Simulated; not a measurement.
# CdNa4As2, PBE: a self-consistent calculation at fixed positions

Program: an electronic-structure code (development build), plane waves with its own PAW datasets. The cell is a known structure type with other elements put in, then strained and with its atoms displaced. It was generated, and needn't be a real material.

## Input

Lengths are in Å, energies in eV and positions fractional. Keys for the starting density, mixing and convergence are left out.

```yaml
crystal:
  lattice:
    - [2.852779, 5.028619, -0.025362]
    - [-2.935284, 5.076254, -0.015453]
    - [-2.923472, 1.67065, 9.03666]
  atoms:
    - { symbol: Cd, position: [0.024031, 0.955388, 0.009985] }
    - { symbol: Na, position: [0.439609, 0.213824, 0.163358] }
    - { symbol: Na, position: [0.546963, 0.770963, 0.830419] }
    - { symbol: As, position: [0.13407, 0.766398, 0.251058] }
    - { symbol: As, position: [0.874337, 0.205218, 0.718307] }
    - { symbol: Na, position: [0.14313, 0.605701, 0.623125] }
    - { symbol: Na, position: [0.799124, 0.401508, 0.3667] }
kpoints:
  mp_grid: { grid: [4, 4, 2], shift: [0.0, 0.5, 0.5] }
magnetization:
  spin_polarized: false
scf:
  occupations: { method: fermi_dirac }
  lower_state_search: "off"
hamiltonian:
  pseudopotentials: { kind: paw }
  xc: pbe
basis:
  ecutwfc: 420
```

## Result

- Free energy: -23913.4884 eV per cell, -3416.2126 eV per atom (its zero depends on the PAW datasets)
- Energy extrapolated to zero smearing: -23913.4836 eV per cell
- Valence electrons: 86
- k-points at the start of the run: 16
- Spin: not polarised

Electrons near each atom are the smooth valence density's integral over a sphere (radii in Å: Cd 1.40, Na 1.40, As 1.40). The spheres may overlap, only waves up to 11 Å⁻¹ are summed, and the values aren't ionic charges.

| Atom | Electrons |
|---|---|
| Cd 1 | 18.99 |
| Na 2 | 8.15 |
| Na 3 | 8.14 |
| As 4 | 14.17 |
| As 5 | 13.84 |
| Na 6 | 8.13 |
| Na 7 | 8.14 |

Long-wave Fourier components of the smooth valence density, as its integral over the cell times exp(-iG·r), in electrons:

| h k l | d, Å | Re | Im |
|---|---|---|---|
| 0 0 1 | 9.038 | 12.7 | -1.61 |
| 1 1 0 | 4.974 | 33.4 | 3.24 |
| 0 1 1 | 4.971 | 31.1 | 7.49 |
| 1 0 0 | 4.898 | 27.0 | -2.36 |
| 0 1 0 | 4.740 | 11.4 | 5.48 |
| 1 1 1 | 4.721 | 23.3 | 1.37 |
| 1 0 -1 | 4.691 | 15.8 | -5.74 |
| 0 0 2 | 4.519 | -16.1 | -7.14 |
| 1 1 -1 | 4.067 | -5.01 | 3.64 |
| 0 1 2 | 4.052 | 2.22 | -0.99 |
| 1 0 1 | 4.003 | -10.1 | -4.37 |
| 0 1 -1 | 3.701 | 19.0 | 4.86 |
| 1 0 -2 | 3.684 | 19.9 | 5.17 |
| 1 1 2 | 3.681 | 22.3 | -0.41 |

This state isn't known to be the ground state.
